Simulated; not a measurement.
# Be2Br8, r2SCAN with spin-orbit coupling: a self-consistent calculation at fixed positions

Program: an electronic-structure code (development build), plane waves with its own PAW datasets. The cell is a known structure type with other elements put in, then strained and with its atoms displaced. It was generated, and needn't be a real material.

## Input

Lengths are in Å, energies in eV and positions fractional. Keys for the starting density, mixing and convergence are left out.

```yaml
crystal:
  lattice:
    - [0.022611, 5.263349, -0.036615]
    - [2.717979, -2.657196, 5.458878]
    - [7.813805, 2.701675, -5.329733]
  atoms:
    - { symbol: Be, position: [0.245087, 0.74956, 0.746913] }
    - { symbol: Be, position: [0.765795, 0.259409, 0.241758] }
    - { symbol: Br, position: [0.883498, 0.425607, 0.68588] }
    - { symbol: Br, position: [0.143874, 0.068997, 0.814331] }
    - { symbol: Br, position: [0.109276, 0.55464, 0.318202] }
    - { symbol: Br, position: [0.853834, 0.921084, 0.179938] }
    - { symbol: Br, position: [0.383601, 0.683614, 0.940471] }
    - { symbol: Br, position: [0.639402, 0.818971, 0.558856] }
    - { symbol: Br, position: [0.618574, 0.29279, 0.050668] }
    - { symbol: Br, position: [0.366913, 0.178951, 0.449453] }
kpoints:
  mp_grid: { grid: [4, 3, 2], shift: [0.5, 0.0, 0.5] }
magnetization:
  noncollinear: true
  spin_orbit: true
scf:
  occupations: { method: fermi_dirac }
hamiltonian:
  pseudopotentials: { kind: paw_fr }
  xc: r2scan
basis:
  ecutwfc: 500
```

## Result

- Free energy: -22505.1859 eV per cell, -2250.5186 eV per atom (its zero depends on the PAW datasets)
- Energy extrapolated to zero smearing: -22504.9438 eV per cell
- Valence electrons: 60
- k-points at the start of the run: 12
- Spin: spinor wavefunctions, with every site's spin moment under 0.01 μB

Electrons near each atom are the smooth valence density's integral over a sphere (radii in Å: Be 1.31, Br 1.40). The spheres may overlap, only waves up to 11 Å⁻¹ are summed, and the values aren't ionic charges.

| Atom | Electrons |
|---|---|
| Be 1 | 1.62 |
| Be 2 | 1.63 |
| Br 3 | 5.91 |
| Br 4 | 5.92 |
| Br 5 | 5.95 |
| Br 6 | 5.89 |
| Br 7 | 5.89 |
| Br 8 | 5.92 |
| Br 9 | 5.92 |
| Br 10 | 5.87 |

Long-wave Fourier components of the smooth valence density, as its integral over the cell times exp(-iG·r), in electrons:

| h k l | d, Å | Re | Im |
|---|---|---|---|
| 0 0 1 | 9.355 | 0.11 | 0.80 |
| 0 1 0 | 6.033 | 0.66 | -0.56 |
| 0 1 -1 | 5.406 | 1.10 | -0.19 |
| 0 1 1 | 4.790 | -0.43 | 0.23 |
| 1 -1 1 | 4.758 | 0.59 | 0.32 |
| 1 0 0 | 4.706 | -0.10 | 0.38 |
| 0 0 2 | 4.678 | -0.06 | -0.19 |
| 1 0 1 | 4.616 | 1.60 | -0.12 |
| 1 -1 0 | 4.609 | -2.27 | 0.37 |
| 0 1 -2 | 3.959 | 0.72 | 0.61 |
| 1 -1 2 | 3.949 | 2.75 | -0.55 |
| 1 0 -1 | 3.886 | -3.35 | 0.56 |
| 1 0 2 | 3.738 | -0.18 | 0.08 |
| 1 -1 -1 | 3.705 | -0.33 | 0.00 |

A later search on this cell and these settings reached a lower state, so the state above isn't the ground state.
